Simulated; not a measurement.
# FeSc, PBE: a self-consistent calculation at fixed positions

Program: an electronic-structure code (development build), plane waves with its own PAW datasets. The system is an isolated atom, molecule or cluster in a periodic box.

## Input

Lengths are in Å, energies in eV and positions fractional. Keys for the starting density, mixing and convergence are left out.

```yaml
crystal:
  lattice:
    - [10.731814, 0.0, 0.0]
    - [0.0, 6.1838, 0.0]
    - [0.0, 0.0, 7.265862]
  atoms:
    - { symbol: Fe, position: [0.100131, 0.760021, 0.585285] }
    - { symbol: Sc, position: [0.348368, 0.651362, 0.760014] }
kpoints:
  mp_grid: { grid: [1, 1, 1], shift: [0.0, 0.0, 0.0] }
magnetization:
  spin_polarized: false
scf:
  occupations: { method: fermi_dirac }
  lower_state_search: "off"
hamiltonian:
  pseudopotentials: { kind: paw }
  xc: pbe
basis:
  ecutwfc: 420
```

## Result

- Free energy: -6607.1420 eV per cell, -3303.5710 eV per atom (its zero depends on the PAW datasets)
- Energy extrapolated to zero smearing: -6606.8090 eV per cell
- Valence electrons: 27
- k-points at the start of the run: 1
- Spin: not polarised

Electrons near each atom are the smooth valence density's integral over a sphere (radii in Å: Fe 1.40, Sc 1.40). The spheres may overlap, only waves up to 11 Å⁻¹ are summed, and the values aren't ionic charges.

| Atom | Electrons |
|---|---|
| Fe 1 | 14.89 |
| Sc 2 | 9.21 |

Long-wave Fourier components of the smooth valence density, as its integral over the cell times exp(-iG·r), in electrons:

| h k l | d, Å | Re | Im |
|---|---|---|---|
| 1 0 0 | 10.732 | 6.68 | -17.6 |
| 0 0 1 | 7.266 | -12.3 | 17.2 |
| 0 1 0 | 6.184 | -4.31 | 21.9 |
| 1 0 1 | 6.017 | 1.51 | 7.84 |
| 1 0 -1 | 6.017 | -22.2 | 6.15 |
| 2 0 0 | 5.366 | 1.22 | -5.38 |
| 1 1 0 | 5.358 | 17.7 | 10.9 |
| 1 -1 0 | 5.358 | -10.6 | -3.80 |
| 0 1 1 | 4.709 | -14.7 | -15.7 |
| 0 1 -1 | 4.709 | 12.7 | -7.05 |
| 2 0 1 | 4.316 | -4.34 | 10.7 |
| 2 0 -1 | 4.316 | -2.64 | 12.1 |
| 1 1 1 | 4.312 | -12.2 | 3.46 |
| 1 1 -1 | 4.312 | -1.56 | -21.1 |

This state isn't known to be the ground state.
